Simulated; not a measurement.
# CuN4Sb2, a composed functional: a self-consistent calculation at fixed positions

Program: an electronic-structure code (development build), plane waves with its own PAW datasets. The cell is a known structure type with other elements put in, at an estimated volume. It was generated, and needn't be a real material.

## Input

Lengths are in Å, energies in eV and positions fractional. Keys for the starting density, mixing and convergence are left out.

```yaml
crystal:
  lattice:
    - [0.0, 4.027055, 0.0]
    - [4.027055, 0.0, 0.0]
    - [2.013527, 2.013527, -6.146932]
  atoms:
    - { symbol: Cu, position: [0.0, 0.0, 0.0] }
    - { symbol: "N", position: [0.5, 0.0, 0.0] }
    - { symbol: "N", position: [0.0, 0.5, 0.0] }
    - { symbol: Sb, position: [0.3529, 0.3529, 0.2942] }
    - { symbol: Sb, position: [0.6471, 0.6471, 0.7058] }
    - { symbol: "N", position: [0.75, 0.25, 0.5] }
    - { symbol: "N", position: [0.25, 0.75, 0.5] }
kpoints:
  mp_grid: { grid: [5, 5, 3], shift: [0.0, 0.0, 0.0] }
magnetization:
  spin_polarized: false
scf:
  occupations: { method: gaussian, width: 0.0317 }
  lower_state_search: "off"
hamiltonian:
  pseudopotentials: { kind: paw }
  xc: { exchange: rpw86, correlation: pbe }
basis:
  ecutwfc: 420
```

## Result

- Free energy: -21269.0992 eV per cell, -3038.4427 eV per atom (its zero depends on the PAW datasets)
- Energy extrapolated to zero smearing: -21269.0956 eV per cell
- Valence electrons: 69
- k-points at the start of the run: 24
- Spin: not polarised

Electrons near each atom are the smooth valence density's integral over a sphere (radii in Å: Cu 1.40, N 1.02, Sb 1.40). The spheres may overlap, only waves up to 11 Å⁻¹ are summed, and the values aren't ionic charges.

| Atom | Electrons |
|---|---|
| Cu 1 | 18.86 |
| N 2 | 4.58 |
| N 3 | 4.58 |
| Sb 4 | 12.80 |
| Sb 5 | 12.80 |
| N 6 | 4.62 |
| N 7 | 4.62 |

Long-wave Fourier components of the smooth valence density, as its integral over the cell times exp(-iG·r), in electrons:

| h k l | d, Å | Re | Im |
|---|---|---|---|
| 0 0 1 | 6.147 | 10.6 | 0.00 |
| 0 1 0 | 3.827 | 3.31 | 0.00 |
| 0 1 1 | 3.827 | 3.31 | 0.00 |
| 1 0 0 | 3.827 | 3.31 | 0.00 |
| 1 0 1 | 3.827 | 3.31 | 0.00 |
| 0 0 2 | 3.074 | 13.2 | 0.00 |
| 0 1 2 | 2.872 | 30.0 | 0.00 |
| 0 1 -1 | 2.872 | 30.0 | 0.00 |
| 1 0 2 | 2.872 | 30.0 | 0.00 |
| 1 0 -1 | 2.872 | 30.0 | 0.00 |
| 1 -1 0 | 2.848 | 17.9 | 0.00 |
| 1 1 1 | 2.848 | 17.9 | 0.00 |
| 1 1 2 | 2.584 | 9.32 | 0.00 |
| 1 -1 1 | 2.584 | 9.33 | 0.00 |

This state isn't known to be the ground state.
